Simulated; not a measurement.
# Tm2Se2, PBE +U: a self-consistent calculation at fixed positions

Program: an electronic-structure code (development build), plane waves with its own PAW datasets. The cell is a known structure type with other elements put in, at an estimated volume. It was generated, and needn't be a real material.

## Input

Lengths are in Å, energies in eV and positions fractional. Keys for the starting density, mixing and convergence are left out.

```yaml
crystal:
  lattice:
    - [5.98566327, 2.99283163, 2.99283163]
    - [2.99283163, 5.98566327, 2.99283163]
    - [2.99283163, 2.99283163, 5.98566327]
  atoms:
    - { symbol: Tm, position: [0.0, 0.0, 0.0], spin: 1.0 }
    - { symbol: Tm, position: [0.5, 0.5, 0.5], spin: -1.0 }
    - { symbol: Se, position: [0.25, 0.25, 0.25] }
    - { symbol: Se, position: [0.75, 0.75, 0.75] }
kpoints:
  mp_grid: { grid: [5, 5, 5], shift: [0.0, 0.0, 0.0] }
magnetization:
  spin_polarized: true
scf:
  occupations: { method: fermi_dirac }
hamiltonian:
  pseudopotentials: { kind: paw }
  xc: pbe
  hubbard:
    projectors: all-electron-ortho-atomic
    sites: [{ species: Tm, l: f, u_eff: 7.48 }]
basis:
  ecutwfc: 420
```

## Result

- Free energy: -36768.1828 eV per cell, -9192.0457 eV per atom (its zero depends on the PAW datasets)
- Energy extrapolated to zero smearing: -36768.1828 eV per cell
- Valence electrons: 78
- k-points at the start of the run: 63 (the crystal's symmetry wasn't imposed)
- Spin: collinear
- Total spin moment of the cell: about 0.0 μB

Electrons near each atom are the smooth valence density's integral over a sphere (radii in Å: Tm 1.40, Se 1.40). The spheres may overlap, only waves up to 11 Å⁻¹ are summed, and the values aren't ionic charges. The spin moments are the program's own, from other spheres that don't overlap.

| Atom | Electrons | Spin moment, μB |
|---|---|---|
| Tm 1 | 20.96 | 1.01 |
| Tm 2 | 20.96 | -1.01 |
| Se 3 | 15.16 | 0.00 |
| Se 4 | 15.16 | 0.00 |

Long-wave Fourier components of the smooth valence density, as its integral over the cell times exp(-iG·r), in electrons:

| h k l | d, Å | Re | Im |
|---|---|---|---|
| 0 1 1 | 3.456 | 10.3 | 0.00 |
| 1 0 1 | 3.456 | 10.3 | 0.00 |
| 1 1 0 | 3.456 | 10.3 | 0.00 |
| 2 2 2 | 3.456 | 10.3 | 0.00 |
| 1 1 2 | 2.993 | 53.6 | 0.00 |
| 1 2 1 | 2.993 | 53.6 | 0.00 |
| 2 1 1 | 2.993 | 53.6 | 0.00 |
| 1 0 -1 | 2.116 | 41.2 | 0.00 |
| 0 1 -1 | 2.116 | 41.2 | 0.00 |
| 1 -1 0 | 2.116 | 41.2 | 0.00 |
| 2 3 3 | 2.116 | 41.2 | 0.00 |
| 3 2 3 | 2.116 | 41.2 | 0.00 |
| 3 3 2 | 2.116 | 41.2 | 0.00 |
| 0 0 2 | 1.805 | 7.34 | 0.00 |

This state isn't known to be the ground state. An open f shell has many self-consistent states, and a run often ends in a higher one.
